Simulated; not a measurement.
# BaTiO3, a composed functional: a self-consistent calculation at fixed positions

Program: an electronic-structure code (development build), plane waves with its own PAW datasets. The cell matches entry 9014668 of the Crystallography Open Database, at 1.039 times its volume per atom.

## Input

Lengths are in Å, energies in eV and positions fractional. Keys for the starting density, mixing and convergence are left out.

```yaml
crystal:
  lattice:
    - [4.04964184, 0.0, 0.0]
    - [0.0, 4.04964184, 0.0]
    - [0.0, 0.0, 4.07333936]
  atoms:
    - { symbol: Ba, position: [0.0, 0.0, 0.0], spin: 0.0 }
    - { symbol: Ti, position: [0.5, 0.5, 0.5021], spin: 1.0 }
    - { symbol: O, position: [0.5, 0.5, 0.9847], spin: 0.0 }
    - { symbol: O, position: [0.5, 0.0, 0.513], spin: 0.0 }
    - { symbol: O, position: [0.0, 0.5, 0.513], spin: 0.0 }
kpoints:
  mp_grid: { grid: [3, 3, 3], shift: [0, 0, 0] }
magnetization:
  spin_polarized: true
scf:
  occupations: { method: fermi_dirac }
hamiltonian:
  pseudopotentials: { kind: paw }
  xc:
    exchange: pbe
    correlation: pbe
    exx: { coeff: 0.105, omega: 0.13 }
basis:
  ecutwfc: 420
```

## Result

The hybrid ran on the mesh above. Its free energy and density were then corrected to a 5×5×5 mesh, by adding the change that a PBE run showed between the two meshes.

- Free energy: -10161.0532 eV per cell, -2032.2106 eV per atom (its zero depends on the PAW datasets)
- Valence electrons: 40
- k-points at the start of the run: 6
- Spin: collinear, with every site's spin moment under 0.01 μB

Electrons near each atom are the smooth valence density's integral over a sphere (radii in Å: Ba 1.40, Ti 1.40, O 0.95). The spheres may overlap, only waves up to 11 Å⁻¹ are summed, and the values aren't ionic charges.

| Atom | Electrons |
|---|---|
| Ba 1 | 7.41 |
| Ti 2 | 11.45 |
| O 3 | 5.69 |
| O 4 | 5.69 |
| O 5 | 5.69 |

Long-wave Fourier components of the smooth valence density, as its integral over the cell times exp(-iG·r), in electrons:

| h k l | d, Å | Re | Im |
|---|---|---|---|
| 0 0 1 | 4.073 | -8.50 | 1.49 |
| 0 1 0 | 4.050 | -8.51 | 0.00 |
| 1 0 0 | 4.050 | -8.51 | 0.00 |
| 0 1 1 | 2.872 | 5.63 | -0.53 |
| 0 1 -1 | 2.872 | 5.63 | 0.53 |
| 1 0 1 | 2.872 | 5.63 | -0.53 |
| 1 0 -1 | 2.872 | 5.63 | 0.53 |
| 1 1 0 | 2.864 | 5.58 | 0.00 |
| 1 -1 0 | 2.864 | 5.58 | 0.00 |
| 1 1 1 | 2.343 | 7.20 | -0.16 |
| 1 1 -1 | 2.343 | 7.20 | 0.16 |
| 1 -1 1 | 2.343 | 7.20 | -0.16 |
| 1 -1 -1 | 2.343 | 7.20 | 0.16 |
| 0 0 2 | 2.037 | 15.1 | -0.54 |

This state isn't known to be the ground state.
